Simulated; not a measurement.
# PtF6Zn, PBE: a self-consistent calculation at fixed positions

Program: an electronic-structure code (development build), plane waves with its own PAW datasets. The cell is strained, with displaced atoms. It was generated, and needn't be a real material.

## Input

Lengths are in Å, energies in eV and positions fractional. Keys for the starting density, mixing and convergence are left out.

```yaml
crystal:
  lattice:
    - [2.527303, 4.518566, -0.02276]
    - [-2.372851, 4.429393, 0.086899]
    - [-0.152923, -2.948398, 4.645318]
  atoms:
    - { symbol: Pt, position: [0.975759, 0.068579, 0.987689] }
    - { symbol: F, position: [0.256645, 0.6647, 0.757412] }
    - { symbol: F, position: [0.862269, 0.229976, 0.76332] }
    - { symbol: F, position: [0.620922, 0.883229, 0.707863] }
    - { symbol: F, position: [0.764724, 0.399053, 0.286718] }
    - { symbol: F, position: [0.206454, 0.70868, 0.287508] }
    - { symbol: F, position: [0.372775, 0.160334, 0.236743] }
    - { symbol: Zn, position: [0.484809, 0.555257, 0.492635] }
kpoints:
  mp_grid: { grid: [4, 5, 4], shift: [0.5, 0.5, 0.0] }
magnetization:
  spin_polarized: false
scf:
  occupations: { method: fermi_dirac, width: 0.1347 }
  lower_state_search: "off"
hamiltonian:
  pseudopotentials: { kind: paw }
  xc: pbe
basis:
  ecutwfc: 420
```

## Result

- Free energy: -20677.7886 eV per cell, -2584.7236 eV per atom (its zero depends on the PAW datasets)
- Energy extrapolated to zero smearing: -20677.7652 eV per cell
- Valence electrons: 72
- k-points at the start of the run: 40
- Spin: not polarised

Electrons near each atom are the smooth valence density's integral over a sphere (radii in Å: Pt 1.40, F 0.96, Zn 1.40). The spheres may overlap, only waves up to 11 Å⁻¹ are summed, and the values aren't ionic charges.

| Atom | Electrons |
|---|---|
| Pt 1 | 18.70 |
| F 2 | 6.69 |
| F 3 | 7.43 |
| F 4 | 6.72 |
| F 5 | 6.72 |
| F 6 | 7.13 |
| F 7 | 6.69 |
| Zn 8 | 14.66 |

Long-wave Fourier components of the smooth valence density, as the integral over the cell of the density times exp(-iG·r), in electrons:

| h k l | d, Å | Re | Im |
|---|---|---|---|
| 0 0 1 | 4.663 | 0.81 | 0.60 |
| 1 1 -1 | 4.240 | 3.76 | -3.71 |
| 1 0 0 | 4.125 | 0.68 | -0.50 |
| 0 1 0 | 4.101 | 1.92 | -1.65 |
| 1 1 0 | 3.795 | 27.6 | -6.77 |
| 1 0 -1 | 3.754 | 28.7 | -1.37 |
| 0 1 -1 | 3.548 | 25.2 | -16.4 |
| 0 1 1 | 2.758 | 12.1 | -3.39 |
| 1 1 -2 | 2.734 | 9.37 | -13.8 |
| 1 0 1 | 2.686 | 11.9 | 3.43 |
| 2 1 -1 | 2.587 | 6.59 | -0.32 |
| 1 2 -1 | 2.506 | -0.06 | -10.7 |
| 1 -1 0 | 2.447 | -0.63 | 10.6 |
| 1 0 -2 | 2.390 | 2.03 | -2.06 |

This state isn't known to be the ground state.
